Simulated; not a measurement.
# LuBi2O4Br, PBE: a self-consistent calculation at fixed positions

Program: an electronic-structure code (development build), plane waves with its own PAW datasets. The cell is strained, with displaced atoms. It was generated, and needn't be a real material.

## Input

Lengths are in Å, energies in eV and positions fractional. Keys for the starting density, mixing and convergence are left out.

```yaml
crystal:
  lattice:
    - [3.657691, 0.044146, 0.09422]
    - [0.044146, 3.845664, -0.195952]
    - [0.223725, -0.465288, 8.749659]
  atoms:
    - { symbol: Lu, position: [0.999239, 0.001632, 0.996636] }
    - { symbol: Bi, position: [0.504539, 0.50584, 0.732906] }
    - { symbol: Bi, position: [0.4939, 0.502561, 0.269942] }
    - { symbol: O, position: [0.501676, 0.998646, 0.854577] }
    - { symbol: O, position: [0.010052, 0.505885, 0.856799] }
    - { symbol: O, position: [0.501787, 0.9955, 0.148267] }
    - { symbol: O, position: [0.995233, 0.511181, 0.14943] }
    - { symbol: Br, position: [0.002667, 0.001572, 0.501817] }
kpoints:
  mp_grid: { grid: [5, 5, 2], shift: [0.5, 0.5, 0.0] }
magnetization:
  spin_polarized: false
scf:
  occupations: { method: fermi_dirac }
  lower_state_search: "off"
hamiltonian:
  pseudopotentials: { kind: paw }
  xc: pbe
basis:
  ecutwfc: 420
```

## Result

- Free energy: -44582.5598 eV per cell, -5572.8200 eV per atom (its zero depends on the PAW datasets)
- Energy extrapolated to zero smearing: -44582.5598 eV per cell
- Valence electrons: 86
- k-points at the start of the run: 26
- Spin: not polarised

Electrons near each atom are the smooth valence density's integral over a sphere (radii in Å: Lu 1.40, Bi 1.40, O 0.95, Br 1.40). The spheres may overlap, only waves up to 11 Å⁻¹ are summed, and the values aren't ionic charges.

| Atom | Electrons |
|---|---|
| Lu 1 | 23.25 |
| Bi 2 | 12.97 |
| Bi 3 | 12.97 |
| O 4 | 5.81 |
| O 5 | 5.82 |
| O 6 | 5.78 |
| O 7 | 5.80 |
| Br 8 | 6.14 |

Long-wave Fourier components of the smooth valence density, as its integral over the cell times exp(-iG·r), in electrons:

| h k l | d, Å | Re | Im |
|---|---|---|---|
| 0 0 1 | 8.706 | 28.2 | 0.37 |
| 0 0 2 | 4.353 | -1.21 | 1.27 |
| 0 1 0 | 3.829 | 4.23 | 1.00 |
| 1 0 0 | 3.653 | 4.22 | -0.12 |
| 0 1 -1 | 3.648 | 17.4 | -0.27 |
| 1 0 1 | 3.434 | 16.9 | 0.46 |
| 0 1 1 | 3.377 | 17.1 | 0.69 |
| 1 0 -1 | 3.306 | 17.2 | -0.22 |
| 0 1 -2 | 3.037 | 35.5 | -1.11 |
| 0 0 3 | 2.902 | 3.00 | 1.73 |
| 1 0 2 | 2.874 | 34.7 | 0.51 |
| 0 1 2 | 2.736 | 32.6 | -0.39 |
| 1 0 -2 | 2.728 | 31.9 | -0.32 |
| 1 1 0 | 2.680 | 15.4 | 0.09 |

This state isn't known to be the ground state.
